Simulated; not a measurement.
# HoCl, PBE: a self-consistent calculation at fixed positions

Program: an electronic-structure code (development build), plane waves with its own PAW datasets. The cell is a known structure type with other elements put in, then strained and with its atoms displaced. It was generated, and needn't be a real material.

## Input

Lengths are in Å, energies in eV and positions fractional. Keys for the starting density, mixing and convergence are left out.

```yaml
crystal:
  lattice:
    - [0.002133, 2.852446, 2.804203]
    - [2.840073, -0.01533, 2.821665]
    - [2.826017, 2.855853, -0.001273]
  atoms:
    - { symbol: Ho, position: [0.968968, 0.975039, 0.009443] }
    - { symbol: Cl, position: [0.52686, 0.530887, 0.505753] }
kpoints:
  mp_grid: { grid: [6, 6, 6], shift: [0.5, 0.5, 0.0] }
magnetization:
  spin_polarized: false
scf:
  occupations: { method: fermi_dirac }
  lower_state_search: "off"
hamiltonian:
  pseudopotentials: { kind: paw }
  xc: pbe
basis:
  ecutwfc: 420
```

## Result

- Free energy: -12399.2818 eV per cell, -6199.6409 eV per atom (its zero depends on the PAW datasets)
- Energy extrapolated to zero smearing: -12398.9908 eV per cell
- Valence electrons: 28
- k-points at the start of the run: 108
- Spin: not polarised

Electrons near each atom are the smooth valence density's integral over a sphere (radii in Å: Ho 1.40, Cl 1.28). The spheres may overlap, only waves up to 11 Å⁻¹ are summed, and the values aren't ionic charges.

| Atom | Electrons |
|---|---|
| Ho 1 | 19.11 |
| Cl 2 | 6.36 |

Long-wave Fourier components of the smooth valence density, as its integral over the cell times exp(-iG·r), in electrons:

| h k l | d, Å | Re | Im |
|---|---|---|---|
| 0 1 0 | 3.292 | 10.5 | 3.06 |
| 0 0 1 | 3.271 | 10.5 | -0.72 |
| 1 1 1 | 3.269 | 10.3 | 5.74 |
| 1 0 0 | 3.265 | 10.3 | 3.48 |
| 1 0 1 | 2.862 | 16.3 | 1.14 |
| 0 1 1 | 2.832 | 16.2 | 0.56 |
| 1 1 0 | 2.813 | 15.2 | 3.40 |
| 1 -1 0 | 2.017 | 11.1 | 0.40 |
| 0 1 -1 | 2.013 | 10.8 | 1.82 |
| 1 1 2 | 2.009 | 10.6 | 1.59 |
| 1 2 1 | 2.002 | 9.73 | 3.33 |
| 2 1 1 | 2.000 | 9.57 | 3.68 |
| 1 0 -1 | 1.990 | 10.5 | 2.18 |
| 1 -1 1 | 1.727 | 7.06 | -0.20 |

This state isn't known to be the ground state.
